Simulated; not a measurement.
# Cs4O8Pd2Si2, a composed functional: a self-consistent calculation at fixed positions

Program: an electronic-structure code (development build), plane waves with its own PAW datasets. The cell is a known structure type with other elements put in, at an estimated volume. It was generated, and needn't be a real material.

## Input

Lengths are in Å, energies in eV and positions fractional. Keys for the starting density, mixing and convergence are left out.

```yaml
crystal:
  lattice:
    - [5.917301, 0.0, 0.0]
    - [2.95865, -6.315004, 0.0]
    - [0.0, 0.0, -8.286253]
  atoms:
    - { symbol: Cs, position: [0.0739, 0.8522, 0.7698] }
    - { symbol: Cs, position: [0.9261, 0.1478, 0.2698] }
    - { symbol: Cs, position: [0.5915, 0.817, 0.4201] }
    - { symbol: Cs, position: [0.4085, 0.183, 0.9201] }
    - { symbol: O, position: [0.646, 0.708, 0.79] }
    - { symbol: O, position: [0.354, 0.292, 0.29] }
    - { symbol: Pd, position: [0.7935, 0.413, 0.6921] }
    - { symbol: Pd, position: [0.2065, 0.587, 0.1921] }
    - { symbol: Si, position: [0.6977, 0.6046, 0.9795] }
    - { symbol: Si, position: [0.3023, 0.3954, 0.4795] }
    - { symbol: O, position: [0.4335, 0.683, 0.08] }
    - { symbol: O, position: [0.5665, 0.317, 0.58] }
    - { symbol: O, position: [0.8835, 0.683, 0.08] }
    - { symbol: O, position: [0.1165, 0.317, 0.58] }
    - { symbol: O, position: [0.827, 0.346, 0.942] }
    - { symbol: O, position: [0.173, 0.654, 0.442] }
kpoints:
  mp_grid: { grid: [4, 3, 2], shift: [0.0, 0.5, 0.0] }
magnetization:
  spin_polarized: false
scf:
  occupations: { method: fermi_dirac, width: 0.0116 }
  lower_state_search: "off"
hamiltonian:
  pseudopotentials: { kind: paw }
  xc: { exchange: r2scan, correlation: pbesol }
basis:
  ecutwfc: 500
```

## Result

- Free energy: -42620.2728 eV per cell, -2663.7671 eV per atom (its zero depends on the PAW datasets)
- Energy extrapolated to zero smearing: -42620.2675 eV per cell
- Valence electrons: 128
- k-points at the start of the run: 14
- Spin: not polarised

Electrons near each atom are the smooth valence density's integral over a sphere (radii in Å: Cs 1.40, O 0.95, Pd 1.40, Si 1.40). The spheres may overlap, only waves up to 11 Å⁻¹ are summed, and the values aren't ionic charges.

| Atom | Electrons |
|---|---|
| Cs 1 | 6.70 |
| Cs 2 | 6.70 |
| Cs 3 | 6.70 |
| Cs 4 | 6.70 |
| O 5 | 5.79 |
| O 6 | 5.79 |
| Pd 7 | 17.61 |
| Pd 8 | 17.61 |
| Si 9 | 6.76 |
| Si 10 | 6.76 |
| O 11 | 5.84 |
| O 12 | 5.84 |
| O 13 | 5.84 |
| O 14 | 5.84 |
| O 15 | 5.81 |
| O 16 | 5.81 |

Long-wave Fourier components of the smooth valence density, as its integral over the cell times exp(-iG·r), in electrons:

| h k l | d, Å | Re | Im |
|---|---|---|---|
| 0 1 0 | 6.315 | -37.3 | 0.00 |
| 1 0 0 | 5.358 | 3.85 | 0.00 |
| 1 1 0 | 5.358 | 3.85 | 0.00 |
| 0 1 1 | 5.023 | 12.9 | 12.1 |
| 0 1 -1 | 5.023 | -12.9 | 12.1 |
| 1 0 1 | 4.500 | -29.6 | 1.86 |
| 1 0 -1 | 4.500 | 29.6 | 1.86 |
| 1 1 1 | 4.500 | 29.6 | -1.86 |
| 1 1 -1 | 4.500 | -29.6 | -1.86 |
| 0 0 2 | 4.143 | -11.6 | -13.0 |
| 0 1 2 | 3.464 | 5.12 | 19.8 |
| 0 1 -2 | 3.464 | 5.12 | -19.8 |
| 1 2 0 | 3.430 | -11.6 | 0.00 |
| 1 -1 0 | 3.430 | -11.6 | 0.00 |

This state isn't known to be the ground state.
